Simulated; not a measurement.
# Cr2O6Y2, PBEsol +U: a self-consistent calculation at fixed positions

Program: an electronic-structure code (development build), plane waves with its own PAW datasets. The cell is a known structure type with other elements put in, at an estimated volume. It was generated, and needn't be a real material.

## Input

Lengths are in Å, energies in eV and positions fractional. Keys for the starting density, mixing and convergence are left out.

```yaml
crystal:
  lattice:
    - [3.92537836, 0.0, 0.0]
    - [0.0, 3.92537836, 0.0]
    - [0.0, 0.0, 7.85075672]
  atoms:
    - { symbol: Cr, position: [0.0, 0.0, 0.0], spin: 3.0 }
    - { symbol: Cr, position: [0.0, 0.0, 0.5], spin: 3.0 }
    - { symbol: O, position: [0.5, 0.0, 0.0] }
    - { symbol: O, position: [0.5, 0.0, 0.5] }
    - { symbol: O, position: [0.0, 0.5, 0.0] }
    - { symbol: O, position: [0.0, 0.5, 0.5] }
    - { symbol: O, position: [0.0, 0.0, 0.25] }
    - { symbol: O, position: [0.0, 0.0, 0.75] }
    - { symbol: "Y", position: [0.5, 0.5, 0.25] }
    - { symbol: "Y", position: [0.5, 0.5, 0.75] }
kpoints:
  mp_grid: { grid: [5, 5, 3], shift: [0.0, 0.0, 0.5] }
magnetization:
  spin_polarized: true
scf:
  occupations: { method: fermi_dirac, width: 0.0492 }
  lower_state_search: full
hamiltonian:
  pseudopotentials: { kind: paw }
  xc: pbesol
  hubbard:
    projectors: all-electron-ortho-atomic
    sites: [{ species: Cr, l: d, u_eff: 5.25 }]
basis:
  ecutwfc: 420
```

## Result

- Free energy: -17657.2971 eV per cell, -1765.7297 eV per atom (its zero depends on the PAW datasets)
- Energy extrapolated to zero smearing: -17657.2971 eV per cell
- Valence electrons: 86
- k-points at the start of the run: 38 (the crystal's symmetry wasn't imposed)
- Spin: collinear
- Total spin moment of the cell: about 0.0 μB

Electrons near each atom are the smooth valence density's integral over a sphere (radii in Å: Cr 1.40, O 0.95, Y 1.40). The spheres may overlap, only waves up to 11 Å⁻¹ are summed, and the values aren't ionic charges. The spin moments are the program's own, from other spheres that don't overlap.

| Atom | Electrons | Spin moment, μB |
|---|---|---|
| Cr 1 | 14.26 | -2.42 |
| Cr 2 | 14.26 | 2.42 |
| O 3 | 5.68 | 0.01 |
| O 4 | 5.68 | -0.01 |
| O 5 | 5.68 | 0.01 |
| O 6 | 5.68 | -0.01 |
| O 7 | 5.68 | 0.00 |
| O 8 | 5.68 | 0.00 |
| Y 9 | 8.53 | 0.00 |
| Y 10 | 8.53 | 0.00 |

Long-wave Fourier components of the smooth valence density, as its integral over the cell times exp(-iG·r), in electrons:

| h k l | d, Å | Re | Im |
|---|---|---|---|
| 0 0 2 | 3.925 | 18.4 | 0.00 |
| 0 1 0 | 3.925 | 18.4 | 0.00 |
| 1 0 0 | 3.925 | 18.4 | 0.00 |
| 0 1 2 | 2.776 | 18.4 | 0.00 |
| 0 1 -2 | 2.776 | 18.4 | 0.00 |
| 1 0 2 | 2.776 | 18.4 | 0.00 |
| 1 0 -2 | 2.776 | 18.4 | 0.00 |
| 1 1 0 | 2.776 | 18.4 | 0.00 |
| 1 -1 0 | 2.776 | 18.4 | 0.00 |
| 1 1 2 | 2.266 | -13.3 | 0.00 |
| 1 1 -2 | 2.266 | -13.3 | 0.00 |
| 1 -1 2 | 2.266 | -13.3 | 0.00 |
| 1 -1 -2 | 2.266 | -13.3 | 0.00 |
| 0 0 4 | 1.963 | 35.8 | 0.00 |

This state isn't known to be the ground state.
